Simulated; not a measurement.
# YRu2TlSi, LDA: a self-consistent calculation at fixed positions

Program: an electronic-structure code (development build), plane waves with its own PAW datasets. The cell is a crystal's, with a point defect. It was generated, and needn't be a real material.

## Input

Lengths are in Å, energies in eV and positions fractional. Keys for the starting density, mixing and convergence are left out.

```yaml
crystal:
  lattice:
    - [0.028421, 4.334037, -0.034702]
    - [4.438286, 0.028421, 0.011572]
    - [2.219794, 2.221889, -5.182149]
  atoms:
    - { symbol: "Y", position: [0.006613, 0.999734, 0.986914] }
    - { symbol: Ru, position: [0.773102, 0.153353, 0.515451] }
    - { symbol: Ru, position: [0.218841, 0.693211, 0.522692] }
    - { symbol: Tl, position: [0.411627, 0.383248, 0.228512] }
    - { symbol: Si, position: [0.592947, 0.634257, 0.819141] }
kpoints:
  mp_grid: { grid: [5, 5, 4], shift: [0.5, 0.0, 0.0] }
magnetization:
  spin_polarized: false
scf:
  occupations: { method: gaussian, width: 0.0407 }
  lower_state_search: "off"
hamiltonian:
  pseudopotentials: { kind: paw }
  xc: lda
basis:
  ecutwfc: 420
```

## Result

- Free energy: -27015.5926 eV per cell, -5403.1185 eV per atom (its zero depends on the PAW datasets)
- Energy extrapolated to zero smearing: -27015.5911 eV per cell
- Valence electrons: 60
- k-points at the start of the run: 51
- Spin: not polarised

Electrons near each atom are the smooth valence density's integral over a sphere (radii in Å: Y 1.40, Ru 1.40, Tl 1.40, Si 1.40). The spheres may overlap, only waves up to 11 Å⁻¹ are summed, and the values aren't ionic charges.

| Atom | Electrons |
|---|---|
| Y 1 | 8.78 |
| Ru 2 | 15.14 |
| Ru 3 | 15.03 |
| Tl 4 | 11.95 |
| Si 5 | 3.97 |

Long-wave Fourier components of the smooth valence density, as its integral over the cell times exp(-iG·r), in electrons:

| h k l | d, Å | Re | Im |
|---|---|---|---|
| 0 0 1 | 5.170 | -16.0 | -3.87 |
| 0 1 0 | 4.086 | 1.65 | -3.11 |
| 0 1 1 | 4.070 | -5.18 | 4.53 |
| 1 0 1 | 4.019 | -3.97 | 6.46 |
| 1 0 0 | 3.974 | 1.74 | -3.74 |
| 1 1 1 | 3.121 | -4.81 | -8.81 |
| 1 -1 0 | 3.080 | -3.50 | 7.22 |
| 0 1 -1 | 2.729 | 6.82 | -5.85 |
| 1 0 2 | 2.719 | 10.9 | 3.88 |
| 0 1 2 | 2.715 | 10.5 | 5.90 |
| 1 1 2 | 2.681 | 21.6 | -0.35 |
| 1 0 -1 | 2.677 | 3.69 | -5.86 |
| 1 -1 1 | 2.664 | 18.1 | -14.1 |
| 1 1 0 | 2.663 | 21.1 | 13.2 |

This state isn't known to be the ground state.
